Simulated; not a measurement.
# C2NH4, PBEsol: a self-consistent calculation at fixed positions

Program: an electronic-structure code (development build), plane waves with its own PAW datasets. The system is an isolated atom, molecule or cluster in a periodic box.

## Input

Lengths are in Å, energies in eV and positions fractional. Keys for the starting density, mixing and convergence are left out.

```yaml
crystal:
  lattice:
    - [10.361208, 0.0, 0.0]
    - [0.0, 11.504795, 0.0]
    - [0.0, 0.0, 11.827127]
  atoms:
    - { symbol: C, position: [0.44612438, 0.470802233, 0.556166859] }
    - { symbol: C, position: [0.486705429, 0.531658061, 0.475769685] }
    - { symbol: "N", position: [0.501001329, 0.477027582, 0.358313996], spin: -0.67 }
    - { symbol: H, position: [0.429285256, 0.380388745, 0.550654768] }
    - { symbol: H, position: [0.43778063, 0.51008605, 0.641686004] }
    - { symbol: H, position: [0.506023416, 0.619611255, 0.483297397] }
    - { symbol: H, position: [0.570714744, 0.413242703, 0.368891759] }
kpoints:
  mp_grid: { grid: [1, 1, 1], shift: [0.0, 0.0, 0.0] }
magnetization:
  spin_polarized: true
scf:
  occupations: { method: gaussian, width: 0.0464 }
hamiltonian:
  pseudopotentials: { kind: paw }
  xc: pbesol
basis:
  ecutwfc: 420
```

## Result

- Free energy: -931.6072 eV per cell, -133.0867 eV per atom (its zero depends on the PAW datasets)
- Valence electrons: 17
- Spin: collinear
- Total spin moment of the cell: about -1.0 μB

Electrons near each atom are the smooth valence density's integral over a sphere (radii in Å: C 1.06, N 1.02, H 0.66). The spheres may overlap, only waves up to 11 Å⁻¹ are summed, and the values aren't ionic charges. The spin moments are the program's own, from other spheres that don't overlap.

| Atom | Electrons | Spin moment, μB |
|---|---|---|
| C 1 | 4.77 | -0.02 |
| C 2 | 4.78 | 0.01 |
| N 3 | 4.88 | -0.24 |
| H 4 | 0.90 | 0.00 |
| H 5 | 0.83 | 0.00 |
| H 6 | 0.93 | -0.01 |
| H 7 | 0.93 | 0.01 |

Long-wave Fourier components of the smooth valence density, as its integral over the cell times exp(-iG·r), in electrons:

| h k l | d, Å | Re | Im |
|---|---|---|---|
| 0 0 1 | 11.827 | -13.6 | -2.89 |
| 0 1 0 | 11.505 | -15.6 | -1.05 |
| 1 0 0 | 10.361 | -15.8 | -1.98 |
| 0 1 1 | 8.247 | 12.1 | 3.32 |
| 0 1 -1 | 8.247 | 12.7 | -2.16 |
| 1 0 1 | 7.793 | 13.6 | 4.66 |
| 1 0 -1 | 7.793 | 11.6 | -1.10 |
| 1 1 0 | 7.699 | 14.3 | 2.72 |
| 1 -1 0 | 7.699 | 14.8 | 0.94 |
| 1 1 1 | 6.452 | -11.9 | -5.09 |
| 1 1 -1 | 6.452 | -10.6 | 0.89 |
| 1 -1 1 | 6.452 | -13.0 | -3.66 |
| 1 -1 -1 | 6.452 | -10.6 | 1.30 |
| 0 0 2 | 5.914 | 6.20 | 2.75 |

This state isn't known to be the ground state.
